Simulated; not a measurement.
# Ba2Ir2In8, PBE: a self-consistent calculation at fixed positions

Program: an electronic-structure code (development build), plane waves with its own PAW datasets. The cell is a slab in vacuum. It was generated, and needn't be a real material.

## Input

Lengths are in Å, energies in eV and positions fractional. Keys for the starting density, mixing and convergence are left out.

```yaml
crystal:
  lattice:
    - [8.690393, 0.0, 0.0]
    - [0.050145, 4.232065, 0.0]
    - [0.0, 0.0, 15.630804]
  atoms:
    - { symbol: Ba, position: [0.254229, 0.961911, 0.052203] }
    - { symbol: Ba, position: [0.768982, 0.948637, 0.443067] }
    - { symbol: Ir, position: [0.244096, 0.996883, 0.359274] }
    - { symbol: Ir, position: [0.763823, 0.981967, 0.161249] }
    - { symbol: In, position: [0.063721, 0.468533, 0.399359] }
    - { symbol: In, position: [0.440128, 0.492799, 0.383928] }
    - { symbol: In, position: [0.57204, 0.476096, 0.098698] }
    - { symbol: In, position: [0.897543, 0.468221, 0.094113] }
    - { symbol: In, position: [0.263539, 0.507818, 0.244397] }
    - { symbol: In, position: [0.744845, 0.563289, 0.277571] }
    - { symbol: In, position: [0.981749, 0.966895, 0.235504] }
    - { symbol: In, position: [0.469499, 0.022253, 0.246857] }
kpoints:
  mp_grid: { grid: [2, 4, 1], shift: [0.0, 0.0, 0.0] }
magnetization:
  spin_polarized: false
scf:
  occupations: { method: fermi_dirac }
  lower_state_search: "off"
hamiltonian:
  pseudopotentials: { kind: paw }
  xc: pbe
basis:
  ecutwfc: 420
```

## Result

- Free energy: -80549.9093 eV per cell, -6712.4924 eV per atom (its zero depends on the PAW datasets)
- Energy extrapolated to zero smearing: -80549.7603 eV per cell
- Valence electrons: 158
- k-points at the start of the run: 6
- Spin: not polarised

Electrons near each atom are the smooth valence density's integral over a sphere (radii in Å: Ba 1.40, Ir 1.40, In 1.40). The spheres may overlap, only waves up to 11 Å⁻¹ are summed, and the values aren't ionic charges.

| Atom | Electrons |
|---|---|
| Ba 1 | 7.36 |
| Ba 2 | 7.42 |
| Ir 3 | 16.04 |
| Ir 4 | 16.36 |
| In 5 | 11.57 |
| In 6 | 11.61 |
| In 7 | 11.50 |
| In 8 | 11.60 |
| In 9 | 11.71 |
| In 10 | 11.68 |
| In 11 | 11.89 |
| In 12 | 11.67 |

Long-wave Fourier components of the smooth valence density, as its integral over the cell times exp(-iG·r), in electrons:

| h k l | d, Å | Re | Im |
|---|---|---|---|
| 0 0 1 | 15.631 | -0.83 | -114 |
| 1 0 0 | 8.690 | 0.19 | 2.37 |
| 0 0 2 | 7.815 | -30.2 | 3.14 |
| 1 0 1 | 7.595 | 0.36 | 18.9 |
| 1 0 -1 | 7.595 | -2.95 | 16.5 |
| 1 0 2 | 5.811 | 35.7 | -0.93 |
| 1 0 -2 | 5.811 | -29.3 | 0.66 |
| 0 0 3 | 5.210 | 3.92 | -18.7 |
| 1 0 3 | 4.469 | -3.99 | -33.2 |
| 1 0 -3 | 4.469 | -5.50 | -28.1 |
| 2 0 0 | 4.345 | -15.0 | 11.3 |
| 0 1 0 | 4.232 | -1.40 | 3.89 |
| 2 0 1 | 4.186 | 9.62 | 15.0 |
| 2 0 -1 | 4.186 | -9.42 | -8.04 |

This state isn't known to be the ground state.
